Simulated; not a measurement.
# Se2Na2Cu2, LDA +U: a self-consistent calculation at fixed positions

Program: an electronic-structure code (development build), plane waves with its own PAW datasets. The cell is a crystal's, with a point defect. It was generated, and needn't be a real material.

## Input

Lengths are in Å, energies in eV and positions fractional. Keys for the starting density, mixing and convergence are left out.

```yaml
crystal:
  lattice:
    - [4.057248, 0.077965, -0.069172]
    - [0.077965, 4.212682, 0.035419]
    - [-0.115062, 0.058916, 6.651958]
  atoms:
    - { symbol: Se, position: [0.24673, 0.259537, 0.698758] }
    - { symbol: Na, position: [0.736938, 0.735993, 0.268243] }
    - { symbol: Na, position: [0.243156, 0.334228, 0.150846] }
    - { symbol: Se, position: [0.796491, 0.773668, 0.78273] }
    - { symbol: Cu, position: [0.795583, 0.237974, 0.452389], spin: 1, spin_axis: [-0.01729, 0.00886, 0.99981] }
    - { symbol: Cu, position: [0.288612, 0.851292, 0.554661], spin: 1, spin_axis: [-0.01729, 0.00886, 0.99981] }
kpoints:
  mp_grid: { grid: [5, 4, 3], shift: [0.0, 0.5, 0.0] }
magnetization:
  noncollinear: true
  spin_orbit: false
scf:
  occupations: { method: fermi_dirac }
hamiltonian:
  pseudopotentials: { kind: paw }
  xc: lda
  hubbard:
    projectors: all-electron-ortho-atomic
    sites: [{ species: Cu, l: d, u_eff: 2.0 }]
basis:
  ecutwfc: 420
```

## Result

- Free energy: -26808.5934 eV per cell, -4468.0989 eV per atom (its zero depends on the PAW datasets)
- Energy extrapolated to zero smearing: -26808.5503 eV per cell
- Valence electrons: 88
- k-points at the start of the run: 60
- Spin: spinor wavefunctions, with every site's spin moment under 0.01 μB

Electrons near each atom are the smooth valence density's integral over a sphere (radii in Å: Se 1.40, Na 1.40, Cu 1.40). The spheres may overlap, only waves up to 11 Å⁻¹ are summed, and the values aren't ionic charges.

| Atom | Electrons |
|---|---|
| Se 1 | 15.39 |
| Na 2 | 8.56 |
| Na 3 | 8.30 |
| Se 4 | 14.90 |
| Cu 5 | 18.53 |
| Cu 6 | 19.10 |

Eigenvalues of the Hubbard occupation matrices (spin and orbital together):

- Cu 5 3d: 0.97 0.97 0.99 0.99 0.99 0.99 0.99 0.99 0.99 0.99
- Cu 6 3d: 0.94 0.94 0.98 0.98 0.98 0.98 0.99 0.99 0.99 0.99

Long-wave Fourier components of the smooth valence density, as the integral over the cell of the density times exp(-iG·r), in electrons:

| h k l | d, Å | Re | Im |
|---|---|---|---|
| 0 0 1 | 6.648 | -31.7 | 14.0 |
| 0 1 0 | 4.210 | 7.75 | -2.40 |
| 1 0 0 | 4.053 | 4.33 | -0.58 |
| 0 1 1 | 3.586 | -18.4 | 12.2 |
| 0 1 -1 | 3.528 | -4.16 | -2.43 |
| 1 0 -1 | 3.516 | -10.7 | -0.19 |
| 1 0 1 | 3.408 | 11.0 | 2.42 |
| 0 0 2 | 3.324 | -4.46 | -8.09 |
| 1 1 0 | 2.977 | -9.51 | -7.23 |
| 1 -1 0 | 2.866 | 6.48 | 2.38 |
| 1 1 -1 | 2.730 | -22.0 | 24.4 |
| 1 1 1 | 2.704 | -23.0 | 6.62 |
| 1 -1 -1 | 2.668 | 18.8 | -6.38 |
| 0 1 2 | 2.632 | 6.15 | -8.88 |

This state isn't known to be the ground state.
